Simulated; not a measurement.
# O4K2F2S2, PBE: a self-consistent calculation at fixed positions

Program: an electronic-structure code (development build), plane waves with its own PAW datasets. The cell is strained, with displaced atoms. It was generated, and needn't be a real material.

## Input

Lengths are in Å, energies in eV and positions fractional. Keys for the starting density, mixing and convergence are left out.

```yaml
crystal:
  lattice:
    - [6.906392, -0.022279, 0.009016]
    - [-0.018122, 5.687186, -0.010617]
    - [-1.401434, -0.003778, 4.432636]
  atoms:
    - { symbol: O, position: [0.696789, 0.036318, 0.363094] }
    - { symbol: O, position: [0.315996, 0.548432, 0.697064] }
    - { symbol: O, position: [0.288345, 0.956902, 0.626379] }
    - { symbol: O, position: [0.687471, 0.45761, 0.319524] }
    - { symbol: K, position: [0.289913, 0.240011, 0.163908] }
    - { symbol: K, position: [0.709784, 0.760956, 0.8568] }
    - { symbol: F, position: [0.887559, 0.257617, 0.809237] }
    - { symbol: F, position: [0.119298, 0.742917, 0.193887] }
    - { symbol: S, position: [0.838343, 0.258304, 0.433507] }
    - { symbol: S, position: [0.164077, 0.751827, 0.518976] }
kpoints:
  mp_grid: { grid: [3, 3, 4], shift: [0.0, 0.0, 0.5] }
magnetization:
  spin_polarized: false
scf:
  occupations: { method: fermi_dirac }
  lower_state_search: "off"
hamiltonian:
  pseudopotentials: { kind: paw }
  xc: pbe
basis:
  ecutwfc: 420
```

## Result

- Free energy: -8766.3900 eV per cell, -876.6390 eV per atom (its zero depends on the PAW datasets)
- Energy extrapolated to zero smearing: -8766.3900 eV per cell
- Valence electrons: 68
- k-points at the start of the run: 18
- Spin: not polarised

Electrons near each atom are the smooth valence density's integral over a sphere (radii in Å: O 0.95, K 1.40, F 0.96, S 1.32). The spheres may overlap, only waves up to 11 Å⁻¹ are summed, and the values aren't ionic charges.

| Atom | Electrons |
|---|---|
| O 1 | 5.78 |
| O 2 | 5.72 |
| O 3 | 5.97 |
| O 4 | 5.81 |
| K 5 | 7.83 |
| K 6 | 7.83 |
| F 7 | 6.76 |
| F 8 | 6.95 |
| S 9 | 7.45 |
| S 10 | 8.85 |

Long-wave Fourier components of the smooth valence density, as its integral over the cell times exp(-iG·r), in electrons:

| h k l | d, Å | Re | Im |
|---|---|---|---|
| 1 0 0 | 6.588 | 3.30 | -0.34 |
| 0 1 0 | 5.687 | 0.23 | 0.41 |
| 0 0 1 | 4.434 | -6.69 | -1.47 |
| 1 0 -1 | 4.330 | 0.90 | 0.90 |
| 1 -1 0 | 4.320 | -6.62 | 0.00 |
| 1 1 0 | 4.290 | 7.32 | -0.56 |
| 0 1 -1 | 3.503 | 2.01 | 0.43 |
| 0 1 1 | 3.491 | -7.12 | -0.33 |
| 1 -1 -1 | 3.447 | 23.4 | 0.78 |
| 1 1 -1 | 3.443 | -19.6 | -0.05 |
| 2 0 0 | 3.294 | -25.0 | -0.60 |
| 1 0 1 | 3.254 | 2.20 | 0.74 |
| 2 0 -1 | 3.132 | 19.3 | -0.28 |
| 2 -1 0 | 2.859 | -17.8 | -0.12 |

This state isn't known to be the ground state.
